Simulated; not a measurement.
# F12Te2Hf2, PBE: a self-consistent calculation at fixed positions

Program: an electronic-structure code (development build), plane waves with its own PAW datasets. The cell is a slab in vacuum. It was generated, and needn't be a real material.

## Input

Lengths are in Å, energies in eV and positions fractional. Keys for the starting density, mixing and convergence are left out.

```yaml
crystal:
  lattice:
    - [5.961437, 0.0, 0.0]
    - [3.044677, 5.168338, 0.0]
    - [0.0, 0.0, 20.592014]
  atoms:
    - { symbol: F, position: [0.381314, 0.36364, 0.089686] }
    - { symbol: F, position: [0.711606, 0.711199, 0.332365] }
    - { symbol: F, position: [0.040825, 0.041484, 0.206276] }
    - { symbol: F, position: [0.357107, 0.398109, 0.447923] }
    - { symbol: F, position: [0.036188, 0.541659, 0.208132] }
    - { symbol: F, position: [0.364148, 0.884759, 0.447038] }
    - { symbol: F, position: [0.367502, 0.882824, 0.0912] }
    - { symbol: F, position: [0.698104, 0.218668, 0.32913] }
    - { symbol: F, position: [0.534007, 0.051855, 0.208253] }
    - { symbol: F, position: [0.850784, 0.392213, 0.44176] }
    - { symbol: F, position: [0.880271, 0.370356, 0.091748] }
    - { symbol: F, position: [0.187019, 0.714995, 0.330069] }
    - { symbol: Te, position: [0.531252, 0.558048, 0.029447] }
    - { symbol: Te, position: [0.866464, 0.880576, 0.266213] }
    - { symbol: Hf, position: [0.210142, 0.212045, 0.151023] }
    - { symbol: Hf, position: [0.534439, 0.551974, 0.387092] }
kpoints:
  mp_grid: { grid: [4, 4, 1], shift: [0.5, 0.0, 0.0] }
magnetization:
  spin_polarized: false
scf:
  occupations: { method: fermi_dirac }
  lower_state_search: "off"
hamiltonian:
  pseudopotentials: { kind: paw }
  xc: pbe
basis:
  ecutwfc: 420
```

## Result

- Free energy: -55106.9615 eV per cell, -3444.1851 eV per atom (its zero depends on the PAW datasets)
- Energy extrapolated to zero smearing: -55106.7709 eV per cell
- Valence electrons: 168
- k-points at the start of the run: 8
- Spin: not polarised

Electrons near each atom are the smooth valence density's integral over a sphere (radii in Å: F 0.96, Te 1.40, Hf 1.40). The spheres may overlap, only waves up to 11 Å⁻¹ are summed, and the values aren't ionic charges.

| Atom | Electrons |
|---|---|
| F 1 | 6.71 |
| F 2 | 6.72 |
| F 3 | 6.74 |
| F 4 | 6.61 |
| F 5 | 6.75 |
| F 6 | 6.62 |
| F 7 | 6.72 |
| F 8 | 6.72 |
| F 9 | 6.77 |
| F 10 | 6.66 |
| F 11 | 6.71 |
| F 12 | 6.72 |
| Te 13 | 13.96 |
| Te 14 | 13.96 |
| Hf 15 | 24.10 |
| Hf 16 | 24.09 |

Long-wave Fourier components of the smooth valence density, as its integral over the cell times exp(-iG·r), in electrons:

| h k l | d, Å | Re | Im |
|---|---|---|---|
| 0 0 1 | 20.592 | 2.33 | -113 |
| 0 0 2 | 10.296 | -8.31 | -0.08 |
| 0 0 3 | 6.864 | -1.73 | -43.2 |
| 1 1 0 | 5.192 | 9.81 | -21.7 |
| 0 1 0 | 5.168 | -23.2 | -5.85 |
| 0 0 4 | 5.148 | -24.8 | 10.3 |
| 1 0 0 | 5.136 | -23.7 | -9.49 |
| 1 1 1 | 5.034 | -22.9 | -3.15 |
| 1 1 -1 | 5.034 | -15.2 | -8.25 |
| 0 1 1 | 5.013 | 6.13 | -16.6 |
| 0 1 -1 | 5.013 | 14.3 | -20.4 |
| 1 0 1 | 4.984 | 4.68 | -15.2 |
| 1 0 -1 | 4.984 | 13.3 | -19.2 |
| 1 1 2 | 4.636 | 14.2 | 10.7 |

This state isn't known to be the ground state.
